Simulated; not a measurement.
# Al4F12, r2SCAN: a self-consistent calculation at fixed positions

Program: an electronic-structure code (development build), plane waves with its own PAW datasets. The cell is a slab in vacuum. It was generated, and needn't be a real material.

## Input

Lengths are in Å, energies in eV and positions fractional. Keys for the starting density, mixing and convergence are left out.

```yaml
crystal:
  lattice:
    - [4.967669, 0.0, 0.0]
    - [2.528155, 10.660394, 0.0]
    - [0.0, 0.0, 20.1105954]
  atoms:
    - { symbol: Al, position: [0.859742, 0.847504, 0.45272268] }
    - { symbol: Al, position: [0.523001, 0.475329, 0.53515066] }
    - { symbol: Al, position: [0.669528, 0.164964, 0.49039574] }
    - { symbol: Al, position: [0.368741, 0.804823, 0.57733723] }
    - { symbol: F, position: [0.245509, 0.552251, 0.46732877] }
    - { symbol: F, position: [0.970827, 0.172073, 0.54491868] }
    - { symbol: F, position: [0.864358, 0.703318, 0.42266277] }
    - { symbol: F, position: [0.537347, 0.319769, 0.50451943] }
    - { symbol: F, position: [0.844176, 0.481682, 0.47219648] }
    - { symbol: F, position: [0.501952, 0.116107, 0.56508459] }
    - { symbol: F, position: [0.408198, 0.182697, 0.43498729] }
    - { symbol: F, position: [0.112673, 0.784463, 0.51882616] }
    - { symbol: F, position: [0.812784, 0.993791, 0.47087229] }
    - { symbol: F, position: [0.49353, 0.626806, 0.55461335] }
    - { symbol: F, position: [0.887217, 0.221682, 0.42526447] }
    - { symbol: F, position: [0.592901, 0.839169, 0.51212222] }
kpoints:
  mp_grid: { grid: [4, 2, 1], shift: [0.5, 0.0, 0.0] }
magnetization:
  spin_polarized: false
scf:
  occupations: { method: fermi_dirac, width: 0.0504 }
  lower_state_search: "off"
hamiltonian:
  pseudopotentials: { kind: paw }
  xc: r2scan
efield:
  axis: 3
  dipole_correction: true
basis:
  ecutwfc: 500
```

## Result

- Free energy: -11883.2655 eV per cell, -742.7041 eV per atom (its zero depends on the PAW datasets)
- Energy extrapolated to zero smearing: -11883.2074 eV per cell
- Valence electrons: 96
- k-points at the start of the run: 4
- Spin: not polarised

Electrons near each atom are the smooth valence density's integral over a sphere (radii in Å: Al 1.40, F 0.96). The spheres may overlap, only waves up to 11 Å⁻¹ are summed, and the values aren't ionic charges.

| Atom | Electrons |
|---|---|
| Al 1 | 4.59 |
| Al 2 | 3.14 |
| Al 3 | 4.81 |
| Al 4 | 2.68 |
| F 5 | 6.62 |
| F 6 | 6.67 |
| F 7 | 6.74 |
| F 8 | 6.84 |
| F 9 | 6.58 |
| F 10 | 6.69 |
| F 11 | 6.73 |
| F 12 | 6.82 |
| F 13 | 6.87 |
| F 14 | 6.82 |
| F 15 | 6.59 |
| F 16 | 6.83 |

Long-wave Fourier components of the smooth valence density, as the integral over the cell of the density times exp(-iG·r), in electrons:

| h k l | d, Å | Re | Im |
|---|---|---|---|
| 0 0 1 | 20.111 | -90.7 | -3.73 |
| 0 1 0 | 10.660 | 2.39 | -2.95 |
| 0 0 2 | 10.055 | 76.2 | 6.58 |
| 0 1 1 | 9.419 | -3.82 | 4.63 |
| 0 1 -1 | 9.419 | -0.01 | 0.41 |
| 0 1 2 | 7.315 | 3.98 | -5.06 |
| 0 1 -2 | 7.315 | -2.62 | 2.69 |
| 0 0 3 | 6.704 | -55.8 | -7.80 |
| 0 1 3 | 5.675 | -3.04 | 4.10 |
| 0 1 -3 | 5.675 | 4.89 | -6.13 |
| 0 2 0 | 5.330 | -15.2 | -17.1 |
| 0 2 1 | 5.152 | 13.4 | 16.6 |
| 0 2 -1 | 5.152 | 13.4 | 13.1 |
| 0 0 4 | 5.028 | 33.9 | 6.98 |

This state isn't known to be the ground state.
